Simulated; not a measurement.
# CuO2Mo, HSE06: a self-consistent calculation at fixed positions

Program: an electronic-structure code (development build), plane waves with its own PAW datasets. The cell is a known structure type with other elements put in, then strained and with its atoms displaced. It was generated, and needn't be a real material.

## Input

Lengths are in Å, energies in eV and positions fractional. Keys for the starting density, mixing and convergence are left out.

```yaml
crystal:
  lattice:
    - [3.043393, -0.000225, -0.000605]
    - [-1.521892, 2.634767, 0.001035]
    - [-0.00103, -1.754812, 5.835724]
  atoms:
    - { symbol: Cu, position: [0.0149, 0.988328, 0.99882], spin: 1.0 }
    - { symbol: O, position: [0.131451, 0.219229, 0.336315], spin: 0.0 }
    - { symbol: O, position: [0.877832, 0.785504, 0.684013], spin: 0.0 }
    - { symbol: Mo, position: [0.507252, 0.014332, 0.515783], spin: 2.0 }
kpoints:
  mp_grid: { grid: [7, 7, 3], shift: [0, 0, 0] }
magnetization:
  spin_polarized: true
scf:
  occupations: { method: fermi_dirac, width: 0.0915 }
hamiltonian:
  pseudopotentials: { kind: paw }
  xc: hse06
basis:
  ecutwfc: 420
```

## Result

- Free energy: -12715.4619 eV per cell, -3178.8655 eV per atom (its zero depends on the PAW datasets)
- Energy extrapolated to zero smearing: -12715.4616 eV per cell
- Valence electrons: 45
- k-points at the start of the run: 74
- Spin: collinear
- Total spin moment of the cell: about 3.0 μB

Electrons near each atom are the smooth valence density's integral over a sphere (radii in Å: Cu 1.40, O 0.95, Mo 1.40). The spheres may overlap, only waves up to 11 Å⁻¹ are summed, and the values aren't ionic charges. The spin moments are the program's own, from other spheres that don't overlap.

| Atom | Electrons | Spin moment, μB |
|---|---|---|
| Cu 1 | 18.79 | 0.03 |
| O 2 | 5.86 | 0.10 |
| O 3 | 5.93 | 0.10 |
| Mo 4 | 13.33 | 1.54 |

Long-wave Fourier components of the smooth valence density, as its integral over the cell times exp(-iG·r), in electrons:

| h k l | d, Å | Re | Im |
|---|---|---|---|
| 0 0 1 | 5.836 | 0.78 | 1.60 |
| 0 0 2 | 2.918 | 16.7 | -0.60 |
| 1 -1 0 | 2.607 | 13.7 | -2.66 |
| 1 0 0 | 2.606 | 12.6 | -1.13 |
| 0 1 -1 | 2.605 | 13.2 | 1.14 |
| 1 0 -1 | 2.523 | 22.1 | -0.92 |
| 0 1 0 | 2.523 | 21.3 | 0.39 |
| 1 -1 1 | 2.523 | 20.2 | -2.52 |
| 1 -1 -1 | 2.259 | 11.6 | -1.69 |
| 1 0 1 | 2.258 | 11.1 | -1.23 |
| 0 1 -2 | 2.257 | 11.5 | 0.58 |
| 0 1 1 | 2.106 | 0.87 | 2.38 |
| 1 0 -2 | 2.106 | 0.65 | -2.68 |
| 1 -1 2 | 2.105 | 1.06 | -0.20 |

This state isn't known to be the ground state.
